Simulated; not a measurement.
# Br8Pa2, a composed functional: a self-consistent calculation at fixed positions

Program: an electronic-structure code (development build), plane waves with its own PAW datasets. The cell is strained, with displaced atoms. It was generated, and needn't be a real material.

## Input

Lengths are in Å, energies in eV and positions fractional. Keys for the starting density, mixing and convergence are left out.

```yaml
crystal:
  lattice:
    - [-4.406472, 4.180746, 3.933977]
    - [4.626325, -4.321514, 4.333891]
    - [4.379244, 4.294286, -4.090083]
  atoms:
    - { symbol: Br, position: [0.36064, 0.80116, 0.560067] }
    - { symbol: Br, position: [0.804075, 0.751914, 0.450335] }
    - { symbol: Br, position: [0.748146, 0.801551, 0.948203] }
    - { symbol: Br, position: [0.807869, 0.358779, 0.057367] }
    - { symbol: Br, position: [0.647365, 0.199707, 0.45327] }
    - { symbol: Br, position: [0.196657, 0.639783, 0.941637] }
    - { symbol: Br, position: [0.248263, 0.197688, 0.06259] }
    - { symbol: Br, position: [0.189621, 0.252874, 0.556695] }
    - { symbol: Pa, position: [0.127334, 0.881868, 0.257004] }
    - { symbol: Pa, position: [0.876351, 0.131138, 0.754468] }
kpoints:
  mp_grid: { grid: [3, 3, 3], shift: [0.5, 0.5, 0.5] }
magnetization:
  spin_polarized: false
scf:
  occupations: { method: cold, width: 0.0514 }
  lower_state_search: "off"
hamiltonian:
  pseudopotentials: { kind: paw }
  xc:
    exchange: { pbe: { weight: 1.0, kappa: 0.921, mu: 0.2117 } }
    correlation: lyp
basis:
  ecutwfc: 420
```

## Result

- Free energy: -49490.2362 eV per cell, -4949.0236 eV per atom (its zero depends on the PAW datasets)
- Energy extrapolated to zero smearing: -49490.2298 eV per cell
- Valence electrons: 82
- k-points at the start of the run: 14
- Spin: not polarised

Electrons near each atom are the smooth valence density's integral over a sphere (radii in Å: Br 1.40, Pa 1.40). The spheres may overlap, only waves up to 11 Å⁻¹ are summed, and the values aren't ionic charges.

| Atom | Electrons |
|---|---|
| Br 1 | 6.17 |
| Br 2 | 6.12 |
| Br 3 | 6.19 |
| Br 4 | 6.14 |
| Br 5 | 6.20 |
| Br 6 | 6.11 |
| Br 7 | 6.19 |
| Br 8 | 6.13 |
| Pa 9 | 9.69 |
| Pa 10 | 9.73 |

Long-wave Fourier components of the smooth valence density, as its integral over the cell times exp(-iG·r), in electrons:

| h k l | d, Å | Re | Im |
|---|---|---|---|
| 0 1 0 | 6.251 | 13.8 | -0.58 |
| 1 -1 0 | 6.182 | -0.03 | 0.92 |
| 0 0 1 | 6.152 | -0.34 | 0.38 |
| 0 1 -1 | 6.019 | -13.6 | 0.29 |
| 1 0 -1 | 5.926 | 13.6 | 0.25 |
| 1 0 0 | 5.811 | 14.1 | 0.04 |
| 1 -1 -1 | 4.498 | 19.7 | 1.38 |
| 1 -1 1 | 4.236 | -18.6 | -0.53 |
| 1 1 -1 | 4.128 | -0.09 | -0.32 |
| 1 -2 0 | 3.679 | -0.09 | -0.91 |
| 0 1 1 | 3.617 | -0.31 | -0.61 |
| 1 -2 1 | 3.556 | -0.04 | -0.43 |
| 0 2 -1 | 3.536 | -6.01 | 0.59 |
| 1 0 -2 | 3.532 | -0.18 | 0.32 |

This state isn't known to be the ground state.
